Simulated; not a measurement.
# Sr2Se2O6, a composed functional: a self-consistent calculation at fixed positions

Program: an electronic-structure code (development build), plane waves with its own PAW datasets. The cell is strained, with displaced atoms. It was generated, and needn't be a real material.

## Input

Lengths are in Å, energies in eV and positions fractional. Keys for the starting density, mixing and convergence are left out.

```yaml
crystal:
  lattice:
    - [6.471947, -0.153964, -0.148947]
    - [-0.128297, 5.735381, 0.163566]
    - [-1.41006, 0.158244, 4.537534]
  atoms:
    - { symbol: Sr, position: [0.702481, 0.248644, 0.3502] }
    - { symbol: Sr, position: [0.304157, 0.756401, 0.655835] }
    - { symbol: Se, position: [0.15502, 0.248368, 0.063742] }
    - { symbol: Se, position: [0.840564, 0.75374, 0.934733] }
    - { symbol: O, position: [0.112657, 0.24956, 0.666719] }
    - { symbol: O, position: [0.89443, 0.748539, 0.329386] }
    - { symbol: O, position: [0.324575, 0.488572, 0.172754] }
    - { symbol: O, position: [0.670387, 0.982728, 0.831004] }
    - { symbol: O, position: [0.676608, 0.51186, 0.827717] }
    - { symbol: O, position: [0.328304, 0.02219, 0.178512] }
kpoints:
  mp_grid: { grid: [2, 2, 3], shift: [0, 0, 0] }
magnetization:
  spin_polarized: false
scf:
  occupations: { method: fermi_dirac }
hamiltonian:
  pseudopotentials: { kind: paw }
  xc: { exchange: pbe, correlation: pbe, exx: { coeff: 0.251 } }
basis:
  ecutwfc: 420
```

## Result

The hybrid ran on the mesh above. Its free energy and density were then corrected to a 3×3×4 mesh, by adding the change that a PBE run showed between the two meshes.

- Free energy: -21441.1226 eV per cell, -2144.1123 eV per atom (its zero depends on the PAW datasets)
- Valence electrons: 88
- k-points at the start of the run: 8
- Spin: not polarised

Electrons near each atom are the smooth valence density's integral over a sphere (radii in Å: Sr 1.40, Se 1.40, O 0.95). The spheres may overlap, only waves up to 11 Å⁻¹ are summed, and the values aren't ionic charges.

| Atom | Electrons |
|---|---|
| Sr 1 | 7.93 |
| Sr 2 | 7.94 |
| Se 3 | 16.43 |
| Se 4 | 16.55 |
| O 5 | 5.66 |
| O 6 | 5.68 |
| O 7 | 5.75 |
| O 8 | 5.79 |
| O 9 | 5.76 |
| O 10 | 5.78 |

Long-wave Fourier components of the smooth valence density, as the integral over the cell of the density times exp(-iG·r), in electrons:

| h k l | d, Å | Re | Im |
|---|---|---|---|
| 1 0 0 | 6.135 | 8.95 | 0.10 |
| 0 1 0 | 5.724 | 0.74 | -0.17 |
| 0 0 1 | 4.499 | 20.7 | 0.04 |
| 1 0 -1 | 4.344 | 15.7 | 0.74 |
| 1 -1 0 | 4.242 | 17.2 | 0.21 |
| 1 1 0 | 4.130 | -17.5 | -0.41 |
| 0 1 1 | 3.636 | -11.4 | 0.37 |
| 1 -1 -1 | 3.587 | 26.9 | 0.50 |
| 0 1 -1 | 3.446 | 11.2 | 0.05 |
| 1 1 -1 | 3.346 | -25.7 | 0.33 |
| 1 0 1 | 3.179 | -3.77 | -0.03 |
| 2 0 0 | 3.067 | -24.5 | 0.03 |
| 2 0 -1 | 3.019 | -17.5 | 0.00 |
| 0 2 0 | 2.862 | -20.9 | 0.17 |

This state isn't known to be the ground state.
